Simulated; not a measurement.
# V4Ni4Ge4, r2SCAN: a self-consistent calculation at fixed positions

Program: an electronic-structure code (development build), plane waves with its own PAW datasets. The cell is a known structure type with other elements put in, then strained and with its atoms displaced. It was generated, and needn't be a real material.

## Input

Lengths are in Å, energies in eV and positions fractional. Keys for the starting density, mixing and convergence are left out.

```yaml
crystal:
  lattice:
    - [6.246886, -0.17433, 0.204214]
    - [-0.109636, 3.976689, -0.001583]
    - [0.21899, -0.002699, 6.558252]
  atoms:
    - { symbol: V, position: [0.980538, 0.223335, 0.659157] }
    - { symbol: V, position: [0.4931, 0.75098, 0.182395] }
    - { symbol: V, position: [0.519835, 0.290626, 0.831618] }
    - { symbol: V, position: [0.994496, 0.743111, 0.296871] }
    - { symbol: Ni, position: [0.355164, 0.265302, 0.421008] }
    - { symbol: Ni, position: [0.13033, 0.746513, 0.93925] }
    - { symbol: Ni, position: [0.850142, 0.230699, 0.048096] }
    - { symbol: Ni, position: [0.657252, 0.787118, 0.541989] }
    - { symbol: Ge, position: [0.187258, 0.217998, 0.141475] }
    - { symbol: Ge, position: [0.292631, 0.755861, 0.62511] }
    - { symbol: Ge, position: [0.701727, 0.23181, 0.381551] }
    - { symbol: Ge, position: [0.799443, 0.729755, 0.895691] }
kpoints:
  mp_grid: { grid: [3, 5, 3], shift: [0.5, 0.0, 0.5] }
magnetization:
  spin_polarized: false
scf:
  occupations: { method: cold, width: 0.0346 }
  lower_state_search: "off"
hamiltonian:
  pseudopotentials: { kind: paw }
  xc: r2scan
basis:
  ecutwfc: 500
```

## Result

- Free energy: -52261.5316 eV per cell, -4355.1276 eV per atom (its zero depends on the PAW datasets)
- Energy extrapolated to zero smearing: -52261.5309 eV per cell
- Valence electrons: 180
- k-points at the start of the run: 23
- Spin: not polarised

Electrons near each atom are the smooth valence density's integral over a sphere (radii in Å: V 1.40, Ni 1.38, Ge 1.40). The spheres may overlap, only waves up to 11 Å⁻¹ are summed, and the values aren't ionic charges.

| Atom | Electrons |
|---|---|
| V 1 | 11.99 |
| V 2 | 12.07 |
| V 3 | 11.95 |
| V 4 | 12.22 |
| Ni 5 | 18.24 |
| Ni 6 | 18.28 |
| Ni 7 | 18.30 |
| Ni 8 | 18.24 |
| Ge 9 | 13.64 |
| Ge 10 | 13.33 |
| Ge 11 | 13.79 |
| Ge 12 | 13.74 |

Long-wave Fourier components of the smooth valence density, as its integral over the cell times exp(-iG·r), in electrons:

| h k l | d, Å | Re | Im |
|---|---|---|---|
| 0 0 1 | 6.548 | 1.24 | -5.94 |
| 1 0 0 | 6.229 | 3.42 | 5.08 |
| 1 0 1 | 4.670 | 25.0 | 2.85 |
| 1 0 -1 | 4.371 | 31.1 | -0.56 |
| 0 1 0 | 3.972 | 4.88 | 0.45 |
| 1 -1 0 | 3.437 | 1.14 | 1.07 |
| 0 1 1 | 3.399 | -20.0 | -0.02 |
| 0 1 -1 | 3.393 | 13.3 | 4.91 |
| 0 0 2 | 3.274 | 22.0 | 4.19 |
| 1 1 0 | 3.268 | 4.99 | 4.88 |
| 2 0 0 | 3.115 | -12.3 | -0.54 |
| 1 -1 1 | 3.087 | -10.4 | -12.4 |
| 1 -1 -1 | 3.000 | -12.3 | -3.31 |
| 1 0 2 | 2.980 | -7.25 | 3.74 |

This state isn't known to be the ground state.
